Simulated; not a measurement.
# NiO2H2, ωPBEh: a self-consistent calculation at fixed positions

Program: an electronic-structure code (development build), plane waves with its own PAW datasets. The cell is strained, with displaced atoms. It was generated, and needn't be a real material.

## Input

Lengths are in Å, energies in eV and positions fractional. Keys for the starting density, mixing and convergence are left out.

```yaml
crystal:
  lattice:
    - [3.131927, -0.014125, 0.002355]
    - [-1.578196, 2.749304, 0.014565]
    - [0.003468, 0.026776, 4.596946]
  atoms:
    - { symbol: Ni, position: [0.004284, 0.020304, 0.003575], spin: 2.0 }
    - { symbol: O, position: [0.352891, 0.687877, 0.209755], spin: 0.0 }
    - { symbol: O, position: [0.664978, 0.337896, 0.790873], spin: 0.0 }
    - { symbol: H, position: [0.302297, 0.636712, 0.463591], spin: 0.0 }
    - { symbol: H, position: [0.656705, 0.324899, 0.543103], spin: 0.0 }
kpoints:
  mp_grid: { grid: [4, 4, 2], shift: [0, 0, 0] }
magnetization:
  spin_polarized: true
scf:
  occupations: { method: gaussian, width: 0.1702 }
hamiltonian:
  pseudopotentials: { kind: paw }
  xc: wpbeh
basis:
  ecutwfc: 420
```

## Result

The hybrid ran on the mesh above. Its free energy and density were then corrected to a 7×7×4 mesh, by adding the change that a PBE run showed between the two meshes.

- Free energy: -7004.7625 eV per cell, -1400.9525 eV per atom (its zero depends on the PAW datasets)
- Valence electrons: 32
- k-points at the start of the run: 20
- Spin: collinear
- Total spin moment of the cell: about 2.0 μB

Electrons near each atom are the smooth valence density's integral over a sphere (radii in Å: Ni 1.38, O 0.95, H 0.66). The spheres may overlap, only waves up to 11 Å⁻¹ are summed, and the values aren't ionic charges. The spin moments are the program's own, from other spheres that don't overlap.

| Atom | Electrons | Spin moment, μB |
|---|---|---|
| Ni 1 | 17.71 | 1.71 |
| O 2 | 5.74 | 0.08 |
| O 3 | 5.76 | 0.07 |
| H 4 | 0.67 | 0.00 |
| H 5 | 0.71 | 0.00 |

Long-wave Fourier components of the smooth valence density, as its integral over the cell times exp(-iG·r), in electrons:

| h k l | d, Å | Re | Im |
|---|---|---|---|
| 0 0 1 | 4.597 | 16.9 | -0.32 |
| 0 1 0 | 2.742 | 8.48 | -1.39 |
| 1 -1 0 | 2.730 | 8.27 | 1.18 |
| 1 0 0 | 2.709 | 7.79 | -0.13 |
| 0 1 1 | 2.367 | 17.8 | -2.18 |
| 1 -1 -1 | 2.352 | 4.80 | 1.28 |
| 0 1 -1 | 2.343 | 4.81 | -0.65 |
| 1 -1 1 | 2.343 | 17.6 | 1.03 |
| 1 0 1 | 2.341 | 5.02 | -0.18 |
| 1 0 -1 | 2.327 | 17.0 | -0.25 |
| 0 0 2 | 2.298 | 5.84 | -0.52 |
| 0 1 2 | 1.772 | 12.9 | -2.00 |
| 1 -1 -2 | 1.762 | 9.35 | 1.37 |
| 1 0 2 | 1.759 | 9.84 | -0.70 |

This state isn't known to be the ground state.
